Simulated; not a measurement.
# Te2OsSc6, PBE: a self-consistent calculation at fixed positions

Program: an electronic-structure code (development build), plane waves with its own PAW datasets. The cell is disordered. It was generated, and needn't be a real material.

## Input

Lengths are in Å, energies in eV and positions fractional. Keys for the starting density, mixing and convergence are left out.

```yaml
crystal:
  lattice:
    - [6.216765, 0.485557, -0.0495]
    - [1.032094, 7.23492, -0.386852]
    - [-0.372729, 0.595725, 4.850157]
  atoms:
    - { symbol: Te, position: [0.525259, 0.475445, 0.143893] }
    - { symbol: Te, position: [0.816605, 0.153486, 0.14642] }
    - { symbol: Os, position: [0.637413, 0.700648, 0.766986] }
    - { symbol: Sc, position: [0.029659, 0.596805, 0.0901] }
    - { symbol: Sc, position: [0.223796, 0.918712, 0.888202] }
    - { symbol: Sc, position: [0.685368, 0.052534, 0.646475] }
    - { symbol: Sc, position: [0.891218, 0.379904, 0.57131] }
    - { symbol: Sc, position: [0.29552, 0.539003, 0.614369] }
    - { symbol: Sc, position: [0.280096, 0.205179, 0.279832] }
kpoints:
  mp_grid: { grid: [3, 3, 4], shift: [0.5, 0.5, 0.0] }
magnetization:
  spin_polarized: false
scf:
  occupations: { method: fermi_dirac }
  lower_state_search: "off"
hamiltonian:
  pseudopotentials: { kind: paw }
  xc: pbe
basis:
  ecutwfc: 420
```

## Result

- Free energy: -38156.8025 eV per cell, -4239.6447 eV per atom (its zero depends on the PAW datasets)
- Energy extrapolated to zero smearing: -38156.6104 eV per cell
- Valence electrons: 114
- k-points at the start of the run: 19
- Spin: not polarised

Electrons near each atom are the smooth valence density's integral over a sphere (radii in Å: Te 1.40, Os 1.40, Sc 1.40). The spheres may overlap, only waves up to 11 Å⁻¹ are summed, and the values aren't ionic charges.

| Atom | Electrons |
|---|---|
| Te 1 | 14.40 |
| Te 2 | 14.38 |
| Os 3 | 14.81 |
| Sc 4 | 9.65 |
| Sc 5 | 9.46 |
| Sc 6 | 9.71 |
| Sc 7 | 9.71 |
| Sc 8 | 9.74 |
| Sc 9 | 9.64 |

Long-wave Fourier components of the smooth valence density, as its integral over the cell times exp(-iG·r), in electrons:

| h k l | d, Å | Re | Im |
|---|---|---|---|
| 0 1 0 | 7.122 | -14.6 | -6.67 |
| 1 0 0 | 6.062 | -7.13 | 10.7 |
| 1 1 0 | 5.228 | 12.0 | -2.55 |
| 0 0 1 | 4.873 | 9.56 | 1.46 |
| 1 -1 0 | 4.179 | 0.27 | 11.4 |
| 0 1 1 | 4.171 | -22.4 | 11.9 |
| 1 0 -1 | 3.975 | 5.88 | 5.12 |
| 0 1 -1 | 3.888 | 26.1 | 2.94 |
| 1 0 1 | 3.643 | -4.04 | -5.29 |
| 1 1 -1 | 3.603 | 1.81 | 6.05 |
| 0 2 0 | 3.561 | 10.4 | -17.9 |
| 1 1 1 | 3.527 | 20.7 | -10.3 |
| 1 2 0 | 3.422 | 5.17 | -6.88 |
| 1 -1 -1 | 3.352 | 12.8 | -6.80 |

This state isn't known to be the ground state.
